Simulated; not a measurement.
# Bi2Li2F8, PBE: a self-consistent calculation at fixed positions

Program: an electronic-structure code (development build), plane waves with its own PAW datasets. The cell is disordered. It was generated, and needn't be a real material.

## Input

Lengths are in Å, energies in eV and positions fractional. Keys for the starting density, mixing and convergence are left out.

```yaml
crystal:
  lattice:
    - [5.564479, 0.566578, 1.521462]
    - [-1.102856, 6.088531, 0.015197]
    - [-0.495767, 0.694087, 4.987703]
  atoms:
    - { symbol: Bi, position: [0.182361, 0.900933, 0.898304] }
    - { symbol: Bi, position: [0.316191, 0.329061, 0.402263] }
    - { symbol: Li, position: [0.898674, 0.432233, 0.076574] }
    - { symbol: Li, position: [0.778778, 0.183327, 0.647243] }
    - { symbol: F, position: [0.406905, 0.283529, 0.892579] }
    - { symbol: F, position: [0.415796, 0.754965, 0.27358] }
    - { symbol: F, position: [0.536124, 0.052318, 0.104415] }
    - { symbol: F, position: [0.97357, 0.571441, 0.582239] }
    - { symbol: F, position: [0.540266, 0.762921, 0.600789] }
    - { symbol: F, position: [0.070477, 0.876539, 0.425789] }
    - { symbol: F, position: [0.723913, 0.829773, 0.96081] }
    - { symbol: F, position: [0.530993, 0.568767, 0.940256] }
kpoints:
  mp_grid: { grid: [3, 3, 4], shift: [0.5, 0.5, 0.5] }
magnetization:
  spin_polarized: false
scf:
  occupations: { method: fermi_dirac }
  lower_state_search: "off"
hamiltonian:
  pseudopotentials: { kind: paw }
  xc: pbe
basis:
  ecutwfc: 420
```

## Result

- Free energy: -31656.9786 eV per cell, -2638.0816 eV per atom (its zero depends on the PAW datasets)
- Energy extrapolated to zero smearing: -31656.8620 eV per cell
- Valence electrons: 92
- k-points at the start of the run: 18
- Spin: not polarised

Electrons near each atom are the smooth valence density's integral over a sphere (radii in Å: Bi 1.40, Li 1.40, F 0.96). The spheres may overlap, only waves up to 11 Å⁻¹ are summed, and the values aren't ionic charges.

| Atom | Electrons |
|---|---|
| Bi 1 | 12.39 |
| Bi 2 | 12.49 |
| Li 3 | 2.27 |
| Li 4 | 2.34 |
| F 5 | 6.63 |
| F 6 | 6.56 |
| F 7 | 6.61 |
| F 8 | 6.58 |
| F 9 | 6.52 |
| F 10 | 6.60 |
| F 11 | 6.56 |
| F 12 | 6.56 |

Long-wave Fourier components of the smooth valence density, as the integral over the cell of the density times exp(-iG·r), in electrons:

| h k l | d, Å | Re | Im |
|---|---|---|---|
| 0 1 0 | 6.079 | 4.49 | 14.1 |
| 1 0 0 | 5.672 | -16.6 | -15.8 |
| 0 0 1 | 4.906 | 5.07 | 2.72 |
| 1 -1 0 | 4.383 | 8.82 | -6.45 |
| 0 1 1 | 4.184 | 6.07 | 0.62 |
| 1 0 1 | 4.124 | -17.8 | 10.9 |
| 1 1 0 | 3.946 | -4.08 | 1.63 |
| 0 1 -1 | 3.533 | 12.5 | 2.49 |
| 1 1 1 | 3.526 | 6.67 | -1.00 |
| 1 0 -1 | 3.401 | -6.75 | 1.79 |
| 1 -1 1 | 3.310 | 7.00 | -1.65 |
| 1 -1 -1 | 3.228 | -4.60 | -7.90 |
| 0 2 0 | 3.040 | -9.05 | 15.9 |
| 2 0 0 | 2.836 | 11.1 | 0.69 |

This state isn't known to be the ground state.
